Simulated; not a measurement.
# Li4Si2AuCd, a composed functional: a self-consistent calculation at fixed positions

Program: an electronic-structure code (development build), plane waves with its own PAW datasets. The cell is a crystal's, with a point defect. It was generated, and needn't be a real material.

## Input

Lengths are in Å, energies in eV and positions fractional. Keys for the starting density, mixing and convergence are left out.

```yaml
crystal:
  lattice:
    - [-2.979671, -0.088191, 3.051067]
    - [3.128974, 0.045895, 3.20037]
    - [0.134086, 6.071845, -0.042296]
  atoms:
    - { symbol: Li, position: [0.002773, 0.486703, 0.264594] }
    - { symbol: Li, position: [0.508823, 0.994649, 0.772489] }
    - { symbol: Li, position: [0.962171, 0.983851, 0.486177] }
    - { symbol: Li, position: [0.490592, 0.505581, 0.005735] }
    - { symbol: Si, position: [0.013571, 0.990706, 0.014131] }
    - { symbol: Si, position: [0.463784, 0.463888, 0.511334] }
    - { symbol: Au, position: [0.028795, 0.501573, 0.765937] }
    - { symbol: Cd, position: [0.505058, 0.996393, 0.269435] }
kpoints:
  mp_grid: { grid: [4, 4, 3], shift: [0.0, 0.0, 0.0] }
magnetization:
  spin_polarized: false
scf:
  occupations: { method: fermi_dirac }
  lower_state_search: "off"
hamiltonian:
  pseudopotentials: { kind: paw }
  xc:
    exchange: { pbe: { weight: 1.0, kappa: 0.493, mu: 0.2536 } }
    correlation: { pbe: { weight: 1.0, beta: 0.0498 } }
basis:
  ecutwfc: 420
```

## Result

- Free energy: -23569.7910 eV per cell, -2946.2239 eV per atom (its zero depends on the PAW datasets)
- Energy extrapolated to zero smearing: -23569.7621 eV per cell
- Valence electrons: 59
- k-points at the start of the run: 26
- Spin: not polarised

Electrons near each atom are the smooth valence density's integral over a sphere (radii in Å: Li 1.40, Si 1.40, Au 1.40, Cd 1.40). The spheres may overlap, only waves up to 11 Å⁻¹ are summed, and the values aren't ionic charges.

| Atom | Electrons |
|---|---|
| Li 1 | 2.93 |
| Li 2 | 2.88 |
| Li 3 | 3.01 |
| Li 4 | 2.99 |
| Si 5 | 3.32 |
| Si 6 | 3.35 |
| Au 7 | 17.97 |
| Cd 8 | 19.06 |

Long-wave Fourier components of the smooth valence density, as its integral over the cell times exp(-iG·r), in electrons:

| h k l | d, Å | Re | Im |
|---|---|---|---|
| 0 0 1 | 6.067 | -0.37 | -1.49 |
| 0 1 0 | 4.474 | 1.38 | 0.34 |
| 1 0 0 | 4.261 | -1.61 | -2.35 |
| 0 1 1 | 3.639 | -3.44 | -24.4 |
| 0 1 -1 | 3.564 | -3.55 | 24.8 |
| 1 0 -1 | 3.557 | -0.92 | -24.1 |
| 1 0 1 | 3.421 | 4.31 | 22.2 |
| 1 1 0 | 3.123 | -23.5 | 3.60 |
| 1 -1 0 | 3.049 | -23.0 | 3.44 |
| 0 0 2 | 3.034 | -22.5 | 6.37 |
| 1 1 -1 | 2.794 | 2.69 | -2.54 |
| 1 -1 -1 | 2.775 | 1.50 | -1.81 |
| 1 1 1 | 2.759 | -1.47 | 1.06 |
| 1 -1 1 | 2.677 | -0.66 | 1.71 |

This state isn't known to be the ground state.
